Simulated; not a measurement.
# In, a composed functional: a self-consistent calculation at fixed positions

Program: an electronic-structure code (development build), plane waves with its own PAW datasets. The system is an isolated atom, molecule or cluster in a periodic box.

## Input

Lengths are in Å, energies in eV and positions fractional. Keys for the starting density, mixing and convergence are left out.

```yaml
crystal:
  lattice:
    - [8.769527, 0.0, 0.0]
    - [0.0, 8.299102, 0.0]
    - [0.0, 0.0, 9.65796]
  atoms:
    - { symbol: In, position: [0.699792, 0.542902, 0.017055] }
kpoints:
  mp_grid: { grid: [1, 1, 1], shift: [0.0, 0.0, 0.0] }
magnetization:
  spin_polarized: false
scf:
  occupations: { method: fermi_dirac }
  lower_state_search: "off"
hamiltonian:
  pseudopotentials: { kind: paw }
  xc: { exchange: { rpw86: 0.64, slater: 0.36 }, correlation: pbe }
basis:
  ecutwfc: 420
```

## Result

- Free energy: -5555.2760 eV per cell, -5555.2760 eV per atom (its zero depends on the PAW datasets)
- Energy extrapolated to zero smearing: -5555.1413 eV per cell
- Valence electrons: 13
- k-points at the start of the run: 1
- Spin: not polarised

Electrons near each atom are the smooth valence density's integral over a sphere (radii in Å: In 1.40). The spheres may overlap, only waves up to 11 Å⁻¹ are summed, and the values aren't ionic charges.

| Atom | Electrons |
|---|---|
| In 1 | 11.24 |

Long-wave Fourier components of the smooth valence density, as its integral over the cell times exp(-iG·r), in electrons:

| h k l | d, Å | Re | Im |
|---|---|---|---|
| 0 0 1 | 9.658 | 12.0 | -1.30 |
| 1 0 0 | 8.770 | -3.71 | 11.4 |
| 0 1 0 | 8.299 | -11.4 | 3.16 |
| 1 0 1 | 6.492 | -2.32 | 11.0 |
| 1 0 -1 | 6.492 | -4.60 | 10.2 |
| 0 1 1 | 6.294 | -10.4 | 4.10 |
| 0 1 -1 | 6.294 | -11.0 | 1.80 |
| 1 1 0 | 6.028 | 0.51 | -11.0 |
| 1 -1 0 | 6.028 | 6.08 | -9.18 |
| 1 1 1 | 5.114 | -0.64 | -10.4 |
| 1 1 -1 | 5.114 | 1.58 | -10.3 |
| 1 -1 1 | 5.114 | 4.78 | -9.23 |
| 1 -1 -1 | 5.114 | 6.63 | -8.00 |
| 0 0 2 | 4.829 | 9.88 | -2.15 |

This state isn't known to be the ground state.
